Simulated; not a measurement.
# CuCl2As2H4, r2SCAN +U: a self-consistent calculation at fixed positions

Program: an electronic-structure code (development build), plane waves with its own PAW datasets. The cell is a known structure type with other elements put in, at an estimated volume. It was generated, and needn't be a real material.

## Input

Lengths are in Å, energies in eV and positions fractional. Keys for the starting density, mixing and convergence are left out.

```yaml
crystal:
  lattice:
    - [3.91958569, 4.62166121, 0.0]
    - [3.91958569, -4.62166121, 0.0]
    - [0.51270246, 0.0, -3.84250825]
  atoms:
    - { symbol: Cu, position: [0.0, 0.0, 0.0] }
    - { symbol: Cl, position: [0.2385, 0.2385, 0.4384] }
    - { symbol: Cl, position: [0.7615, 0.7615, 0.5616] }
    - { symbol: As, position: [0.2396, 0.7604, 0.0] }
    - { symbol: As, position: [0.7604, 0.2396, 0.0] }
    - { symbol: H, position: [0.399, 0.781, 0.861] }
    - { symbol: H, position: [0.219, 0.601, 0.139] }
    - { symbol: H, position: [0.601, 0.219, 0.139] }
    - { symbol: H, position: [0.781, 0.399, 0.861] }
  symmetry: { detect: false, time_reversal: true }
kpoints:
  mp_grid: { grid: [3, 3, 5], shift: [0.5, 0.5, 0.0] }
magnetization:
  spin_polarized: true
scf:
  occupations: { method: gaussian, width: 0.014 }
  lower_state_search: "off"
hamiltonian:
  pseudopotentials: { kind: paw }
  xc: r2scan
  hubbard:
    projectors: all-electron-ortho-atomic
    sites: [{ species: Cu, l: d, u_eff: 2.72 }]
basis:
  ecutwfc: 500
```

## Result

- Free energy: -18572.5608 eV per cell, -2063.6179 eV per atom (its zero depends on the PAW datasets)
- Energy extrapolated to zero smearing: -18572.5608 eV per cell
- Valence electrons: 67
- k-points at the start of the run: 23
- Spin: collinear
- Total spin moment of the cell: about -3.0 μB

Electrons near each atom are the smooth valence density's integral over a sphere (radii in Å: Cu 1.40, Cl 1.28, As 1.40, H 0.66). The spheres may overlap, only waves up to 11 Å⁻¹ are summed, and the values aren't ionic charges. The spin moments are the program's own, from other spheres that don't overlap.

| Atom | Electrons | Spin moment, μB |
|---|---|---|
| Cu 1 | 18.59 | -0.47 |
| Cl 2 | 6.16 | -0.22 |
| Cl 3 | 6.16 | -0.22 |
| As 4 | 15.25 | 0.00 |
| As 5 | 15.25 | 0.00 |
| H 6 | 1.45 | 0.00 |
| H 7 | 1.45 | 0.00 |
| H 8 | 1.45 | 0.00 |
| H 9 | 1.45 | 0.00 |

Eigenvalues of the Hubbard occupation matrices (spin up; spin down):

- Cu 1 3d: 0.63 0.97 0.99 1.00 1.00; 0.99 0.99 1.00 1.00 1.00

Long-wave Fourier components of the smooth valence density, as its integral over the cell times exp(-iG·r), in electrons:

| h k l | d, Å | Re | Im |
|---|---|---|---|
| 0 1 0 | 5.948 | 19.1 | 0.00 |
| 1 0 0 | 5.948 | 19.1 | 0.00 |
| 1 -1 0 | 4.622 | 0.45 | 0.00 |
| 1 1 0 | 3.885 | 31.1 | 0.00 |
| 0 0 1 | 3.842 | 32.3 | 0.00 |
| 0 1 1 | 3.388 | 12.0 | 0.00 |
| 1 0 1 | 3.388 | 12.0 | 0.00 |
| 0 1 -1 | 3.088 | 18.3 | 0.00 |
| 1 0 -1 | 3.088 | 18.3 | 0.00 |
| 0 2 0 | 2.974 | -13.1 | 0.00 |
| 2 0 0 | 2.974 | -13.1 | 0.00 |
| 1 -1 1 | 2.955 | -13.1 | 0.00 |
| 1 -1 -1 | 2.955 | -13.1 | 0.00 |
| 1 1 1 | 2.933 | 42.9 | 0.00 |

This state isn't known to be the ground state.
